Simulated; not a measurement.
# KAlS2O8In2I2, r2SCAN: a self-consistent calculation at fixed positions

Program: an electronic-structure code (development build), plane waves with its own PAW datasets. The cell is a stack of two films. It was generated, and needn't be a real material.

## Input

Lengths are in Å, energies in eV and positions fractional. Keys for the starting density, mixing and convergence are left out.

```yaml
crystal:
  lattice:
    - [4.45171, -0.005939, -0.00027]
    - [-0.009815, 7.356111, -0.025504]
    - [-0.000515, -0.029437, 8.444945]
  atoms:
    - { symbol: K, position: [0.158325, 0.546156, 0.414791] }
    - { symbol: Al, position: [0.156061, 0.04754, 0.419998] }
    - { symbol: S, position: [0.171488, 0.772533, 0.085379] }
    - { symbol: S, position: [0.655748, 0.326654, 0.244425] }
    - { symbol: O, position: [0.171043, 0.562449, 0.079672] }
    - { symbol: O, position: [0.658685, 0.5352, 0.251458] }
    - { symbol: O, position: [0.839763, 0.869221, 0.073407] }
    - { symbol: O, position: [0.323773, 0.869047, 0.238198] }
    - { symbol: O, position: [0.821346, 0.865489, 0.424716] }
    - { symbol: O, position: [0.813856, 0.231667, 0.082047] }
    - { symbol: O, position: [0.831633, 0.226409, 0.409192] }
    - { symbol: O, position: [0.340259, 0.233769, 0.253112] }
    - { symbol: In, position: [0.615008, 0.042538, 0.66835] }
    - { symbol: In, position: [0.123303, 0.53997, 0.800984] }
    - { symbol: I, position: [0.614202, 0.423795, 0.663784] }
    - { symbol: I, position: [0.137431, 0.926957, 0.798891] }
kpoints:
  mp_grid: { grid: [4, 3, 2], shift: [0.5, 0.0, 0.0] }
magnetization:
  spin_polarized: false
scf:
  occupations: { method: fermi_dirac }
  lower_state_search: "off"
hamiltonian:
  pseudopotentials: { kind: paw }
  xc: r2scan
basis:
  ecutwfc: 500
```

## Result

- Free energy: -34711.1221 eV per cell, -2169.4451 eV per atom (its zero depends on the PAW datasets)
- Energy extrapolated to zero smearing: -34711.0480 eV per cell
- Valence electrons: 132
- k-points at the start of the run: 12
- Spin: not polarised

Electrons near each atom are the smooth valence density's integral over a sphere (radii in Å: K 1.40, Al 1.40, S 1.32, O 0.95, In 1.40, I 1.40). The spheres may overlap, only waves up to 11 Å⁻¹ are summed, and the values aren't ionic charges.

| Atom | Electrons |
|---|---|
| K 1 | 7.94 |
| Al 2 | 2.18 |
| S 3 | 7.38 |
| S 4 | 7.70 |
| O 5 | 5.81 |
| O 6 | 5.79 |
| O 7 | 5.65 |
| O 8 | 5.73 |
| O 9 | 5.48 |
| O 10 | 5.59 |
| O 11 | 5.74 |
| O 12 | 5.83 |
| In 13 | 11.54 |
| In 14 | 11.54 |
| I 15 | 15.27 |
| I 16 | 15.22 |

Long-wave Fourier components of the smooth valence density, as its integral over the cell times exp(-iG·r), in electrons:

| h k l | d, Å | Re | Im |
|---|---|---|---|
| 0 0 1 | 8.445 | -4.16 | 5.00 |
| 0 1 0 | 7.356 | -4.05 | 0.90 |
| 0 1 -1 | 5.566 | 5.28 | 7.35 |
| 0 1 1 | 5.528 | 0.49 | 15.9 |
| 1 0 0 | 4.452 | 6.55 | 1.08 |
| 0 0 2 | 4.222 | -28.3 | -7.92 |
| 1 0 -1 | 3.938 | 9.34 | -14.4 |
| 1 0 1 | 3.938 | 15.7 | -12.4 |
| 1 -1 0 | 3.813 | -16.2 | -12.7 |
| 1 1 0 | 3.804 | 22.5 | 18.2 |
| 0 2 0 | 3.678 | 22.2 | 15.7 |
| 0 1 -2 | 3.673 | 8.87 | 1.97 |
| 0 1 2 | 3.651 | -6.31 | 5.37 |
| 1 -1 1 | 3.480 | 5.49 | -4.76 |

This state isn't known to be the ground state.
